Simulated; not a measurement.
# CeIn5Co, r2SCAN: a self-consistent calculation at fixed positions

Program: an electronic-structure code (development build), plane waves with its own PAW datasets. The cell is strained, with displaced atoms. It was generated, and needn't be a real material.

## Input

Lengths are in Å, energies in eV and positions fractional. Keys for the starting density, mixing and convergence are left out.

```yaml
crystal:
  lattice:
    - [4.687965, 0.023616, -0.007719]
    - [0.023616, 4.503825, -0.029235]
    - [-0.012649, -0.047909, 7.38759]
  atoms:
    - { symbol: Ce, position: [0.008943, 0.03005, 0.004446] }
    - { symbol: In, position: [0.987659, 0.51718, 0.274826] }
    - { symbol: In, position: [0.513246, 0.991541, 0.321137] }
    - { symbol: In, position: [0.003847, 0.52218, 0.704461] }
    - { symbol: In, position: [0.475867, 0.012069, 0.679962] }
    - { symbol: Co, position: [0.007887, 0.964171, 0.511852] }
    - { symbol: In, position: [0.470012, 0.473887, 0.0073] }
kpoints:
  mp_grid: { grid: [4, 4, 3], shift: [0.0, 0.5, 0.0] }
magnetization:
  spin_polarized: false
scf:
  occupations: { method: fermi_dirac, width: 0.0315 }
  lower_state_search: standard
hamiltonian:
  pseudopotentials: { kind: paw }
  xc: r2scan
basis:
  ecutwfc: 500
```

## Result

- Free energy: -39781.4685 eV per cell, -5683.0669 eV per atom (its zero depends on the PAW datasets)
- Energy extrapolated to zero smearing: -39781.4560 eV per cell
- Valence electrons: 94
- k-points at the start of the run: 24
- Spin: not polarised

Electrons near each atom are the smooth valence density's integral over a sphere (radii in Å: Ce 1.40, In 1.40, Co 1.39). The spheres may overlap, only waves up to 11 Å⁻¹ are summed, and the values aren't ionic charges.

| Atom | Electrons |
|---|---|
| Ce 1 | 9.46 |
| In 2 | 11.60 |
| In 3 | 11.57 |
| In 4 | 11.57 |
| In 5 | 11.60 |
| Co 6 | 16.69 |
| In 7 | 11.57 |

Long-wave Fourier components of the smooth valence density, as its integral over the cell times exp(-iG·r), in electrons:

| h k l | d, Å | Re | Im |
|---|---|---|---|
| 0 0 1 | 7.387 | -9.50 | 0.09 |
| 1 0 0 | 4.688 | 13.0 | -3.24 |
| 0 1 0 | 4.503 | 12.2 | 2.47 |
| 1 0 -1 | 3.964 | -15.7 | -2.29 |
| 1 0 1 | 3.952 | -10.0 | -0.10 |
| 0 1 -1 | 3.868 | -20.8 | -7.93 |
| 0 1 1 | 3.823 | -19.8 | -4.75 |
| 0 0 2 | 3.693 | 1.66 | -5.24 |
| 1 1 0 | 3.264 | -6.84 | 5.03 |
| 1 -1 0 | 3.231 | -6.13 | -5.84 |
| 1 1 -1 | 2.999 | 9.02 | -1.75 |
| 1 1 1 | 2.973 | 8.26 | -0.18 |
| 1 -1 1 | 2.968 | 11.5 | 5.61 |
| 1 -1 -1 | 2.953 | 7.01 | 4.26 |

This state isn't known to be the ground state.
